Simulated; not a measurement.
# ScF2, PBE: a self-consistent calculation at fixed positions

Program: an electronic-structure code (development build), plane waves with its own PAW datasets. The system is an isolated atom, molecule or cluster in a periodic box.

## Input

Lengths are in Å, energies in eV and positions fractional. Keys for the starting density, mixing and convergence are left out.

```yaml
crystal:
  lattice:
    - [10.732615, 0.0, 0.0]
    - [0.0, 10.169309, 0.0]
    - [0.0, 0.0, 11.714999]
  atoms:
    - { symbol: Sc, position: [0.586052627, 0.56312298, 0.47480651] }
    - { symbol: F, position: [0.584500655, 0.43687702, 0.620764991] }
    - { symbol: F, position: [0.413947373, 0.555497149, 0.379235009] }
kpoints:
  mp_grid: { grid: [1, 1, 1], shift: [0.0, 0.0, 0.0] }
magnetization:
  spin_polarized: true
scf:
  occupations: { method: fermi_dirac, width: 0.0258 }
hamiltonian:
  pseudopotentials: { kind: paw }
  xc: pbe
basis:
  ecutwfc: 420
```

## Result

- Free energy: -3752.7019 eV per cell, -1250.9006 eV per atom (its zero depends on the PAW datasets)
- Energy extrapolated to zero smearing: -3752.7019 eV per cell
- Valence electrons: 25
- k-points at the start of the run: 1
- Spin: collinear
- Total spin moment of the cell: about 1.0 μB

Electrons near each atom are the smooth valence density's integral over a sphere (radii in Å: Sc 1.40, F 0.96). The spheres may overlap, only waves up to 11 Å⁻¹ are summed, and the values aren't ionic charges. The spin moments are the program's own, from other spheres that don't overlap.

| Atom | Electrons | Spin moment, μB |
|---|---|---|
| Sc 1 | 9.29 | 0.38 |
| F 2 | 6.60 | -0.02 |
| F 3 | 6.60 | -0.02 |

Long-wave Fourier components of the smooth valence density, as its integral over the cell times exp(-iG·r), in electrons:

| h k l | d, Å | Re | Im |
|---|---|---|---|
| 0 0 1 | 11.715 | -20.2 | -1.51 |
| 1 0 0 | 10.733 | -20.8 | 4.84 |
| 0 1 0 | 10.169 | -22.3 | 3.31 |
| 1 0 1 | 7.914 | 12.5 | -3.40 |
| 1 0 -1 | 7.914 | 21.0 | -5.83 |
| 0 1 1 | 7.679 | 22.0 | -1.81 |
| 0 1 -1 | 7.679 | 13.9 | -4.67 |
| 1 1 0 | 7.382 | 19.5 | -6.97 |
| 1 -1 0 | 7.382 | 17.7 | -1.45 |
| 1 1 1 | 6.245 | -14.7 | 5.90 |
| 1 1 -1 | 6.245 | -15.7 | 7.57 |
| 1 -1 1 | 6.245 | -7.48 | -0.15 |
| 1 -1 -1 | 6.245 | -22.0 | 2.83 |
| 0 0 2 | 5.857 | 8.97 | 2.67 |

This state isn't known to be the ground state.
